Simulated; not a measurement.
# Hg4Br4S4Cu4, PBE: a self-consistent calculation at fixed positions

Program: an electronic-structure code (development build), plane waves with its own PAW datasets. The cell is a slab in vacuum. It was generated, and needn't be a real material.

## Input

Lengths are in Å, energies in eV and positions fractional. Keys for the starting density, mixing and convergence are left out.

```yaml
crystal:
  lattice:
    - [4.200006, 0.0, 0.0]
    - [-0.164179, 10.081822, 0.0]
    - [0.0, 0.0, 17.12461]
  atoms:
    - { symbol: Hg, position: [0.452485, 0.240581, 0.183392] }
    - { symbol: Hg, position: [0.457852, 0.765017, 0.476427] }
    - { symbol: Br, position: [0.950381, 0.235697, 0.049396] }
    - { symbol: Br, position: [0.952649, 0.755581, 0.086918] }
    - { symbol: Hg, position: [0.492062, 0.503834, 0.332834] }
    - { symbol: Hg, position: [0.507293, 0.003114, 0.325988] }
    - { symbol: S, position: [0.491135, 0.504099, 0.192671] }
    - { symbol: S, position: [0.412743, 0.517443, 0.471047] }
    - { symbol: S, position: [0.489049, 0.993583, 0.458835] }
    - { symbol: S, position: [0.497337, 0.012479, 0.207017] }
    - { symbol: Br, position: [0.002399, 0.257312, 0.352983] }
    - { symbol: Br, position: [0.961711, 0.744014, 0.304158] }
    - { symbol: Cu, position: [0.965364, 0.552062, 0.155594] }
    - { symbol: Cu, position: [0.965896, 0.405469, 0.485188] }
    - { symbol: Cu, position: [0.988993, 0.06329, 0.495836] }
    - { symbol: Cu, position: [0.991497, 0.898853, 0.180849] }
kpoints:
  mp_grid: { grid: [4, 2, 1], shift: [0.5, 0.5, 0.0] }
magnetization:
  spin_polarized: false
scf:
  occupations: { method: fermi_dirac }
  lower_state_search: "off"
hamiltonian:
  pseudopotentials: { kind: paw }
  xc: pbe
basis:
  ecutwfc: 420
```

## Result

- Free energy: -96495.5785 eV per cell, -6030.9737 eV per atom (its zero depends on the PAW datasets)
- Energy extrapolated to zero smearing: -96495.5033 eV per cell
- Valence electrons: 208
- k-points at the start of the run: 4
- Spin: not polarised

Electrons near each atom are the smooth valence density's integral over a sphere (radii in Å: Hg 1.40, Br 1.40, S 1.32, Cu 1.40). The spheres may overlap, only waves up to 11 Å⁻¹ are summed, and the values aren't ionic charges.

| Atom | Electrons |
|---|---|
| Hg 1 | 18.52 |
| Hg 2 | 18.59 |
| Br 3 | 5.96 |
| Br 4 | 6.23 |
| Hg 5 | 18.60 |
| Hg 6 | 19.01 |
| S 7 | 5.42 |
| S 8 | 5.39 |
| S 9 | 5.58 |
| S 10 | 5.85 |
| Br 11 | 6.02 |
| Br 12 | 6.06 |
| Cu 13 | 18.60 |
| Cu 14 | 18.30 |
| Cu 15 | 18.30 |
| Cu 16 | 18.61 |

Long-wave Fourier components of the smooth valence density, as its integral over the cell times exp(-iG·r), in electrons:

| h k l | d, Å | Re | Im |
|---|---|---|---|
| 0 0 1 | 17.125 | -50.9 | -121 |
| 0 1 0 | 10.082 | 2.23 | -0.08 |
| 0 1 1 | 8.688 | -3.65 | -0.86 |
| 0 1 -1 | 8.688 | -6.65 | -0.75 |
| 0 0 2 | 8.562 | 5.23 | -4.40 |
| 0 1 2 | 6.526 | -1.08 | 1.33 |
| 0 1 -2 | 6.526 | -1.86 | -3.14 |
| 0 0 3 | 5.708 | -67.8 | -14.1 |
| 0 2 0 | 5.041 | 34.3 | 7.27 |
| 0 1 3 | 4.967 | 3.66 | 8.18 |
| 0 1 -3 | 4.967 | -5.30 | -13.6 |
| 0 2 1 | 4.836 | -21.3 | -31.1 |
| 0 2 -1 | 4.836 | -28.6 | 19.1 |
| 0 2 2 | 4.344 | -13.1 | 18.7 |

This state isn't known to be the ground state.
